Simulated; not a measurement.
# LuAs4O6Y, r2SCAN: a self-consistent calculation at fixed positions

Program: an electronic-structure code (development build), plane waves with its own PAW datasets. The cell is a known structure type with other elements put in, then strained and with its atoms displaced. It was generated, and needn't be a real material.

## Input

Lengths are in Å, energies in eV and positions fractional. Keys for the starting density, mixing and convergence are left out.

```yaml
crystal:
  lattice:
    - [5.13315, 0.003935, -0.130856]
    - [-2.563167, 4.745919, -0.036194]
    - [-0.222906, -0.199887, 8.807337]
  atoms:
    - { symbol: Lu, position: [0.067625, 0.047743, 0.516702] }
    - { symbol: As, position: [0.324415, 0.670319, 0.212699] }
    - { symbol: As, position: [0.676942, 0.323193, 0.228022] }
    - { symbol: As, position: [0.349524, 0.685902, 0.79071] }
    - { symbol: As, position: [0.656836, 0.336503, 0.8035] }
    - { symbol: O, position: [0.499933, 0.025318, 0.308021] }
    - { symbol: O, position: [0.511891, 0.531744, 0.307102] }
    - { symbol: O, position: [0.996673, 0.488797, 0.324232] }
    - { symbol: O, position: [0.9922, 0.503164, 0.665724] }
    - { symbol: O, position: [0.530572, 0.531919, 0.661736] }
    - { symbol: O, position: [0.523887, 0.996451, 0.679022] }
    - { symbol: "Y", position: [0.038412, 0.03115, 0.991832] }
kpoints:
  mp_grid: { grid: [4, 4, 2], shift: [0.5, 0.0, 0.0] }
magnetization:
  spin_polarized: false
scf:
  occupations: { method: cold, width: 0.0294 }
  lower_state_search: "off"
hamiltonian:
  pseudopotentials: { kind: paw }
  xc: r2scan
basis:
  ecutwfc: 500
```

## Result

- Free energy: -41464.8020 eV per cell, -3455.4002 eV per atom (its zero depends on the PAW datasets)
- Energy extrapolated to zero smearing: -41464.8025 eV per cell
- Valence electrons: 132
- k-points at the start of the run: 16
- Spin: not polarised

Electrons near each atom are the smooth valence density's integral over a sphere (radii in Å: Lu 1.40, As 1.40, O 0.95, Y 1.40). The spheres may overlap, only waves up to 11 Å⁻¹ are summed, and the values aren't ionic charges.

| Atom | Electrons |
|---|---|
| Lu 1 | 22.43 |
| As 2 | 15.30 |
| As 3 | 16.22 |
| As 4 | 14.72 |
| As 5 | 14.38 |
| O 6 | 5.96 |
| O 7 | 5.90 |
| O 8 | 5.95 |
| O 9 | 5.66 |
| O 10 | 5.70 |
| O 11 | 5.75 |
| Y 12 | 8.68 |

Long-wave Fourier components of the smooth valence density, as its integral over the cell times exp(-iG·r), in electrons:

| h k l | d, Å | Re | Im |
|---|---|---|---|
| 0 0 1 | 8.793 | -15.2 | 1.57 |
| 0 1 0 | 4.744 | -6.03 | -6.03 |
| 1 -1 0 | 4.512 | -8.49 | -2.48 |
| 1 0 0 | 4.511 | -9.25 | -7.31 |
| 0 0 2 | 4.396 | -34.1 | -1.03 |
| 0 1 -1 | 4.254 | -10.1 | 1.04 |
| 1 0 -1 | 4.125 | -13.4 | 4.87 |
| 0 1 1 | 4.101 | -13.7 | 7.31 |
| 1 -1 -1 | 4.053 | -14.3 | -3.32 |
| 1 -1 1 | 3.976 | -13.6 | 6.88 |
| 1 0 1 | 3.911 | -13.4 | 5.28 |
| 0 1 -2 | 3.298 | 40.3 | -3.32 |
| 1 0 -2 | 3.257 | 49.3 | -4.99 |
| 1 -1 -2 | 3.187 | 44.2 | 1.48 |

This state isn't known to be the ground state.
